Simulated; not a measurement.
# CsF6Pb, PBE: a self-consistent calculation at fixed positions

Program: an electronic-structure code (development build), plane waves with its own PAW datasets. The cell is a known structure type with other elements put in, at an estimated volume. It was generated, and needn't be a real material.

## Input

Lengths are in Å, energies in eV and positions fractional. Keys for the starting density, mixing and convergence are left out.

```yaml
crystal:
  lattice:
    - [3.984232, 2.300293, 2.771377]
    - [-3.984232, 2.300293, 2.771377]
    - [0.0, -4.600597, 2.771377]
  atoms:
    - { symbol: Cs, position: [0.5, 0.5, 0.5] }
    - { symbol: F, position: [0.716, 0.789, 0.103] }
    - { symbol: F, position: [0.103, 0.716, 0.789] }
    - { symbol: F, position: [0.789, 0.103, 0.716] }
    - { symbol: F, position: [0.284, 0.211, 0.897] }
    - { symbol: F, position: [0.897, 0.284, 0.211] }
    - { symbol: F, position: [0.211, 0.897, 0.284] }
    - { symbol: Pb, position: [0.0, 0.0, 0.0] }
kpoints:
  mp_grid: { grid: [4, 4, 4], shift: [0.0, 0.0, 0.0] }
magnetization:
  spin_polarized: false
scf:
  occupations: { method: fermi_dirac }
  lower_state_search: "off"
hamiltonian:
  pseudopotentials: { kind: paw }
  xc: pbe
basis:
  ecutwfc: 420
```

## Result

- Free energy: -22424.7457 eV per cell, -2803.0932 eV per atom (its zero depends on the PAW datasets)
- Energy extrapolated to zero smearing: -22424.6050 eV per cell
- Valence electrons: 65
- k-points at the start of the run: 14
- Spin: not polarised

Electrons near each atom are the smooth valence density's integral over a sphere (radii in Å: Cs 1.40, F 0.96, Pb 1.40). The spheres may overlap, only waves up to 11 Å⁻¹ are summed, and the values aren't ionic charges.

| Atom | Electrons |
|---|---|
| Cs 1 | 6.68 |
| F 2 | 6.67 |
| F 3 | 6.67 |
| F 4 | 6.67 |
| F 5 | 6.67 |
| F 6 | 6.67 |
| F 7 | 6.67 |
| Pb 8 | 12.87 |

Long-wave Fourier components of the smooth valence density, as its integral over the cell times exp(-iG·r), in electrons:

| h k l | d, Å | Re | Im |
|---|---|---|---|
| 0 1 0 | 5.310 | 15.5 | 0.00 |
| 1 0 0 | 5.310 | 15.5 | 0.00 |
| 0 0 1 | 5.310 | 15.5 | 0.00 |
| 1 -1 0 | 3.984 | 10.7 | 0.00 |
| 0 1 -1 | 3.984 | 10.7 | 0.00 |
| 1 0 -1 | 3.984 | 10.7 | 0.00 |
| 0 1 1 | 3.561 | 14.9 | 0.00 |
| 1 0 1 | 3.561 | 14.9 | 0.00 |
| 1 1 0 | 3.561 | 14.9 | 0.00 |
| 1 -1 1 | 3.187 | 11.3 | 0.00 |
| 1 1 -1 | 3.187 | 11.3 | 0.00 |
| 1 -1 -1 | 3.187 | 11.3 | 0.00 |
| 1 1 1 | 2.771 | -20.0 | 0.00 |
| 0 2 0 | 2.655 | -6.65 | 0.00 |

This state isn't known to be the ground state.
